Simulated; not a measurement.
# Na3SO4F, r2SCAN: a self-consistent calculation at fixed positions

Program: an electronic-structure code (development build), plane waves with its own PAW datasets. The cell is strained, with displaced atoms. It was generated, and needn't be a real material.

## Input

Lengths are in Å, energies in eV and positions fractional. Keys for the starting density, mixing and convergence are left out.

```yaml
crystal:
  lattice:
    - [5.019118, 0.003255, 0.063582]
    - [-0.154405, 4.889275, 0.014086]
    - [-0.094246, -0.142591, 4.819309]
  atoms:
    - { symbol: Na, position: [0.485239, 0.512902, 0.998573] }
    - { symbol: Na, position: [0.008766, 0.513662, 0.500964] }
    - { symbol: Na, position: [0.487298, 0.019546, 0.520343] }
    - { symbol: S, position: [0.498102, 0.487521, 0.517693] }
    - { symbol: O, position: [0.305328, 0.313693, 0.291394] }
    - { symbol: O, position: [0.678502, 0.688373, 0.321874] }
    - { symbol: O, position: [0.333433, 0.693268, 0.660123] }
    - { symbol: O, position: [0.658145, 0.32848, 0.671141] }
    - { symbol: F, position: [0.009969, 0.02461, 0.998127] }
kpoints:
  mp_grid: { grid: [4, 4, 4], shift: [0.5, 0.5, 0.5] }
magnetization:
  spin_polarized: false
scf:
  occupations: { method: fermi_dirac }
  lower_state_search: "off"
hamiltonian:
  pseudopotentials: { kind: paw }
  xc: r2scan
basis:
  ecutwfc: 500
```

## Result

- Free energy: -8453.0820 eV per cell, -939.2313 eV per atom (its zero depends on the PAW datasets)
- Energy extrapolated to zero smearing: -8453.0820 eV per cell
- Valence electrons: 64
- k-points at the start of the run: 32
- Spin: not polarised

Electrons near each atom are the smooth valence density's integral over a sphere (radii in Å: Na 1.40, S 1.32, O 0.95, F 0.96). The spheres may overlap, only waves up to 11 Å⁻¹ are summed, and the values aren't ionic charges.

| Atom | Electrons |
|---|---|
| Na 1 | 9.39 |
| Na 2 | 9.05 |
| Na 3 | 9.57 |
| S 4 | 9.73 |
| O 5 | 5.80 |
| O 6 | 5.84 |
| O 7 | 6.05 |
| O 8 | 6.21 |
| F 9 | 6.65 |

Long-wave Fourier components of the smooth valence density, as the integral over the cell of the density times exp(-iG·r), in electrons:

| h k l | d, Å | Re | Im |
|---|---|---|---|
| 1 0 0 | 5.017 | -15.1 | -2.62 |
| 0 1 0 | 4.888 | -13.7 | -0.57 |
| 0 0 1 | 4.821 | -14.2 | 0.67 |
| 1 -1 0 | 3.557 | 6.37 | 0.03 |
| 1 0 -1 | 3.490 | 6.14 | 1.55 |
| 0 1 -1 | 3.478 | 5.41 | -1.76 |
| 1 0 1 | 3.463 | 5.34 | -2.44 |
| 1 1 0 | 3.448 | 4.55 | -0.38 |
| 0 1 1 | 3.388 | 4.81 | -0.49 |
| 1 -1 1 | 2.881 | 23.3 | -9.80 |
| 1 -1 -1 | 2.844 | 21.0 | 15.9 |
| 1 1 -1 | 2.837 | 20.4 | -14.3 |
| 1 1 1 | 2.773 | 20.6 | 10.9 |
| 2 0 0 | 2.509 | 15.9 | 0.13 |

This state isn't known to be the ground state.
